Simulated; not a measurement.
# Mn2AsSb3Br2, LDA: a self-consistent calculation at fixed positions

Program: an electronic-structure code (development build), plane waves with its own PAW datasets. The cell is a crystal's, with a point defect. It was generated, and needn't be a real material.

## Input

Lengths are in Å, energies in eV and positions fractional. Keys for the starting density, mixing and convergence are left out.

```yaml
crystal:
  lattice:
    - [-0.000882, 4.288372, -0.000265]
    - [4.299598, -0.000882, -0.008609]
    - [2.172487, 2.144458, -11.497535]
  atoms:
    - { symbol: Mn, position: [0.792305, 0.219484, 0.508161], spin: 4.5, spin_axis: [0.15262, 0.56881, -0.80818] }
    - { symbol: Mn, position: [0.256342, 0.711077, 0.525363], spin: 4.5, spin_axis: [-0.17668, 0.30914, 0.93446] }
    - { symbol: As, position: [0.509367, 0.072125, 0.998299] }
    - { symbol: Sb, position: [0.963547, 0.435662, 0.022874] }
    - { symbol: Sb, position: [0.318103, 0.349655, 0.342698] }
    - { symbol: Sb, position: [0.699799, 0.669915, 0.635858] }
    - { symbol: Br, position: [0.076532, 0.163076, 0.77308] }
    - { symbol: Br, position: [0.947401, 0.843614, 0.214403] }
kpoints:
  mp_grid: { grid: [4, 4, 2], shift: [0.5, 0.5, 0.5] }
magnetization:
  noncollinear: true
  spin_orbit: false
scf:
  occupations: { method: fermi_dirac }
hamiltonian:
  pseudopotentials: { kind: paw }
  xc: lda
basis:
  ecutwfc: 420
```

## Result

- Free energy: -36847.4507 eV per cell, -4605.9313 eV per atom (its zero depends on the PAW datasets)
- Energy extrapolated to zero smearing: -36847.3512 eV per cell
- Valence electrons: 104
- k-points at the start of the run: 16
- Spin: spinor wavefunctions
- Total spin moment of the cell: about (-0.1, 4.5, 0.6) μB

Electrons near each atom are the smooth valence density's integral over a sphere (radii in Å: Mn 1.40, As 1.40, Sb 1.40, Br 1.40). The spheres may overlap, only waves up to 11 Å⁻¹ are summed, and the values aren't ionic charges. The spin moments are the program's own, under a smooth weight round each atom that overlaps its neighbours', so an atom can show some of a neighbour's spin and they needn't add up to the total.

| Atom | Electrons | Spin moment (x, y, z), μB |
|---|---|---|
| Mn 1 | 14.21 | 0.32, 2.55, -1.71 |
| Mn 2 | 14.28 | -0.45, 1.82, 2.38 |
| As 3 | 13.79 | 0.00, 0.03, 0.00 |
| Sb 4 | 12.94 | 0.00, 0.00, 0.00 |
| Sb 5 | 12.99 | 0.00, -0.13, -0.02 |
| Sb 6 | 13.32 | 0.00, -0.06, -0.01 |
| Br 7 | 5.93 | 0.00, -0.01, -0.01 |
| Br 8 | 5.97 | 0.00, -0.01, -0.01 |

Long-wave Fourier components of the smooth valence density, as its integral over the cell times exp(-iG·r), in electrons:

| h k l | d, Å | Re | Im |
|---|---|---|---|
| 0 0 1 | 11.493 | -15.1 | 0.12 |
| 0 0 2 | 5.747 | 34.2 | -10.5 |
| 0 1 1 | 4.229 | -0.02 | -7.97 |
| 0 1 0 | 4.223 | -7.10 | -9.02 |
| 1 0 1 | 4.216 | -8.99 | 1.57 |
| 1 0 0 | 4.215 | 1.64 | 2.65 |
| 0 0 3 | 3.831 | 13.9 | 6.59 |
| 0 1 2 | 3.756 | 20.2 | -4.52 |
| 0 1 -1 | 3.743 | 17.9 | -12.2 |
| 1 0 2 | 3.742 | 14.1 | 1.46 |
| 1 0 -1 | 3.742 | 12.4 | 2.41 |
| 0 1 3 | 3.147 | -23.5 | -6.37 |
| 1 0 3 | 3.136 | -17.9 | -4.10 |
| 1 0 -2 | 3.136 | -18.1 | 9.30 |

This state isn't known to be the ground state.
